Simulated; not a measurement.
# MnI2, r2SCAN with spin-orbit coupling: a self-consistent calculation at fixed positions

Program: an electronic-structure code (development build), plane waves with its own PAW datasets. The cell is strained, with displaced atoms. It was generated, and needn't be a real material.

## Input

Lengths are in Å, energies in eV and positions fractional. Keys for the starting density, mixing and convergence are left out.

```yaml
crystal:
  lattice:
    - [4.195941, 0.048568, -0.069116]
    - [-2.05591, 3.587004, 0.058223]
    - [-0.113311, 0.044798, 6.991975]
  atoms:
    - { symbol: Mn, position: [0.987751, 0.910178, 0.065073] }
    - { symbol: I, position: [0.363132, 0.606636, 0.250099] }
    - { symbol: I, position: [0.656955, 0.252448, 0.804624] }
kpoints:
  mp_grid: { grid: [5, 5, 3], shift: [0.5, 0.5, 0.5] }
magnetization:
  noncollinear: true
  spin_orbit: true
scf:
  occupations: { method: fermi_dirac, width: 0.081 }
hamiltonian:
  pseudopotentials: { kind: paw_fr }
  xc: r2scan
basis:
  ecutwfc: 500
```

## Result

- Free energy: -18933.7638 eV per cell, -6311.2546 eV per atom (its zero depends on the PAW datasets)
- Energy extrapolated to zero smearing: -18933.6900 eV per cell
- Valence electrons: 49
- k-points at the start of the run: 38
- Spin: spinor wavefunctions, with every site's spin moment under 0.01 μB

Electrons near each atom are the smooth valence density's integral over a sphere (radii in Å: Mn 1.40, I 1.40). The spheres may overlap, only waves up to 11 Å⁻¹ are summed, and the values aren't ionic charges.

| Atom | Electrons |
|---|---|
| Mn 1 | 14.03 |
| I 2 | 15.11 |
| I 3 | 15.05 |

Long-wave Fourier components of the smooth valence density, as its integral over the cell times exp(-iG·r), in electrons:

| h k l | d, Å | Re | Im |
|---|---|---|---|
| 0 0 1 | 6.989 | 17.8 | -6.31 |
| 1 0 0 | 3.664 | -2.67 | 1.79 |
| 0 1 0 | 3.610 | 0.36 | 1.71 |
| 1 -1 0 | 3.590 | 0.97 | -0.30 |
| 0 0 2 | 3.494 | -12.5 | -1.04 |
| 1 0 -1 | 3.275 | 24.3 | 6.73 |
| 1 -1 -1 | 3.239 | -8.67 | 5.93 |
| 0 1 1 | 3.225 | 27.3 | 6.28 |
| 1 0 1 | 3.216 | -8.31 | 0.92 |
| 0 1 -1 | 3.190 | -10.7 | -2.86 |
| 1 -1 1 | 3.149 | 19.8 | -18.9 |
| 1 0 -2 | 2.557 | 19.7 | 11.3 |
| 1 -1 -2 | 2.549 | 10.8 | 2.73 |
| 0 1 2 | 2.528 | 21.2 | -1.14 |

A later search on this cell and these settings reached a state 1115 meV per atom lower, so the state above isn't the ground state.
